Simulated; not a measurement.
# Ba2Hg2GeSe8, r2SCAN: a self-consistent calculation at fixed positions

Program: an electronic-structure code (development build), plane waves with its own PAW datasets. The cell is a crystal's, with a point defect. It was generated, and needn't be a real material.

## Input

Lengths are in Å, energies in eV and positions fractional. Keys for the starting density, mixing and convergence are left out.

```yaml
crystal:
  lattice:
    - [-11.03623, 0.011243, -0.008242]
    - [0.007958, -5.412013, 3.276297]
    - [-0.003063, 5.413954, 3.279501]
  atoms:
    - { symbol: Ba, position: [0.993383, 0.993605, 0.954403] }
    - { symbol: Ba, position: [0.497343, 0.97422, 0.010227] }
    - { symbol: Hg, position: [0.748227, 0.602616, 0.273736] }
    - { symbol: Hg, position: [0.251717, 0.281815, 0.647695] }
    - { symbol: Ge, position: [0.235758, 0.699161, 0.279051] }
    - { symbol: Se, position: [0.416722, 0.916399, 0.463683] }
    - { symbol: Se, position: [0.583842, 0.455438, 0.942771] }
    - { symbol: Se, position: [0.085808, 0.922433, 0.472268] }
    - { symbol: Se, position: [0.923457, 0.478769, 0.924177] }
    - { symbol: Se, position: [0.745879, 0.850251, 0.680396] }
    - { symbol: Se, position: [0.244575, 0.696905, 0.921292] }
    - { symbol: Se, position: [0.757147, 0.161944, 0.267857] }
    - { symbol: Se, position: [0.256792, 0.304898, 0.183402] }
kpoints:
  mp_grid: { grid: [2, 3, 3], shift: [0.5, 0.5, 0.5] }
magnetization:
  spin_polarized: false
scf:
  occupations: { method: cold, width: 0.1882 }
  lower_state_search: "off"
hamiltonian:
  pseudopotentials: { kind: paw }
  xc: r2scan
total_charge: 2
basis:
  ecutwfc: 500
```

## Result

- Free energy: -87732.3368 eV per cell, -6748.6413 eV per atom (its zero depends on the PAW datasets)
- Energy extrapolated to zero smearing: -87732.3558 eV per cell
- Valence electrons: 200
- k-points at the start of the run: 9
- Spin: not polarised

Electrons near each atom are the smooth valence density's integral over a sphere (radii in Å: Ba 1.40, Hg 1.40, Ge 1.40, Se 1.40). The spheres may overlap, only waves up to 11 Å⁻¹ are summed, and the values aren't ionic charges.

| Atom | Electrons |
|---|---|
| Ba 1 | 7.36 |
| Ba 2 | 7.34 |
| Hg 3 | 18.63 |
| Hg 4 | 18.55 |
| Ge 5 | 13.44 |
| Se 6 | 14.93 |
| Se 7 | 14.70 |
| Se 8 | 15.15 |
| Se 9 | 14.67 |
| Se 10 | 14.88 |
| Se 11 | 15.20 |
| Se 12 | 14.68 |
| Se 13 | 14.98 |

Long-wave Fourier components of the smooth valence density, as its integral over the cell times exp(-iG·r), in electrons:

| h k l | d, Å | Re | Im |
|---|---|---|---|
| 1 0 0 | 11.036 | 1.15 | -13.9 |
| 0 0 1 | 5.609 | 7.21 | -15.4 |
| 0 1 0 | 5.606 | -3.64 | 13.8 |
| 2 0 0 | 5.518 | -59.7 | -1.47 |
| 0 1 -1 | 5.413 | -40.4 | -10.3 |
| 1 -1 0 | 5.003 | 4.41 | -8.43 |
| 1 0 -1 | 5.001 | -5.29 | 7.35 |
| 1 0 1 | 5.000 | 4.61 | 13.6 |
| 1 1 0 | 4.994 | -5.26 | -5.06 |
| 1 -1 1 | 4.864 | -22.0 | 18.0 |
| 1 1 -1 | 4.856 | 21.5 | 20.3 |
| 2 -1 0 | 3.937 | 16.7 | 1.12 |
| 2 0 -1 | 3.934 | 13.6 | -24.1 |
| 2 0 1 | 3.933 | 13.9 | 23.8 |

This state isn't known to be the ground state.
